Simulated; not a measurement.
# Au8Al2C6, r2SCAN: a self-consistent calculation at fixed positions

Program: an electronic-structure code (development build), plane waves with its own PAW datasets. The cell is a known structure type with other elements put in, at an estimated volume, with no exact symmetry. It was generated, and needn't be a real material.

## Input

Lengths are in Å, energies in eV and positions fractional. Keys for the starting density, mixing and convergence are left out.

```yaml
crystal:
  lattice:
    - [1.58061486, 2.72841264, -0.01981193]
    - [-1.57031441, 2.72246498, -0.02012434]
    - [0.00241866, -0.17862081, 23.9904911]
  atoms:
    - { symbol: Au, position: [0.280706, 0.327103, 0.048673] }
    - { symbol: Au, position: [0.686578, 0.787489, 0.539565] }
    - { symbol: Au, position: [0.431785, 0.260467, 0.439512] }
    - { symbol: Au, position: [0.597743, 0.751093, 0.949265] }
    - { symbol: Au, position: [0.005871, 0.026348, 0.147432] }
    - { symbol: Au, position: [0.988327, 0.964824, 0.660606] }
    - { symbol: Au, position: [0.030668, 0.972044, 0.341808] }
    - { symbol: Au, position: [0.109835, 0.917692, 0.83357] }
    - { symbol: Al, position: [0.264891, 0.409273, 0.250044] }
    - { symbol: Al, position: [0.604972, 0.663016, 0.754724] }
    - { symbol: C, position: [0.648192, 0.615897, 0.109776] }
    - { symbol: C, position: [0.374533, 0.335464, 0.610084] }
    - { symbol: C, position: [0.662897, 0.702999, 0.388] }
    - { symbol: C, position: [0.394832, 0.348584, 0.892928] }
    - { symbol: C, position: [0.048082, 0.008394, 0.999039] }
    - { symbol: C, position: [0.977713, 0.090223, 0.500468] }
kpoints:
  mp_grid: { grid: [7, 7, 1], shift: [0.5, 0.0, 0.0] }
magnetization:
  spin_polarized: false
scf:
  occupations: { method: fermi_dirac, width: 0.0625 }
  lower_state_search: "off"
hamiltonian:
  pseudopotentials: { kind: paw }
  xc: r2scan
basis:
  ecutwfc: 500
```

## Result

- Free energy: -107867.8202 eV per cell, -6741.7388 eV per atom (its zero depends on the PAW datasets)
- Energy extrapolated to zero smearing: -107867.7728 eV per cell
- Valence electrons: 182
- k-points at the start of the run: 25
- Spin: not polarised

Electrons near each atom are the smooth valence density's integral over a sphere (radii in Å: Au 1.40, Al 1.40, C 1.06). The spheres may overlap, only waves up to 11 Å⁻¹ are summed, and the values aren't ionic charges.

| Atom | Electrons |
|---|---|
| Au 1 | 18.42 |
| Au 2 | 18.46 |
| Au 3 | 18.41 |
| Au 4 | 18.42 |
| Au 5 | 18.47 |
| Au 6 | 18.10 |
| Au 7 | 18.28 |
| Au 8 | 18.14 |
| Al 9 | 1.85 |
| Al 10 | 2.15 |
| C 11 | 4.09 |
| C 12 | 3.64 |
| C 13 | 4.01 |
| C 14 | 3.69 |
| C 15 | 4.08 |
| C 16 | 4.05 |

Long-wave Fourier components of the smooth valence density, as its integral over the cell times exp(-iG·r), in electrons:

| h k l | d, Å | Re | Im |
|---|---|---|---|
| 0 0 1 | 23.988 | 0.72 | -0.77 |
| 0 0 2 | 11.994 | 34.8 | 2.99 |
| 0 0 3 | 7.996 | 1.49 | -10.3 |
| 0 0 4 | 5.997 | -25.6 | -2.07 |
| 0 0 5 | 4.798 | -2.19 | 2.80 |
| 0 0 6 | 3.998 | 33.0 | 4.74 |
| 0 0 7 | 3.427 | -2.09 | 15.8 |
| 0 0 8 | 2.999 | -27.5 | -10.7 |
| 1 0 0 | 2.732 | 14.0 | -7.10 |
| 1 1 0 | 2.725 | 14.6 | 3.88 |
| 0 1 0 | 2.723 | 36.8 | 7.52 |
| 1 0 -1 | 2.717 | 3.91 | -12.0 |
| 1 0 1 | 2.713 | -0.84 | -14.6 |
| 1 1 -1 | 2.712 | -0.06 | -13.9 |

This state isn't known to be the ground state.
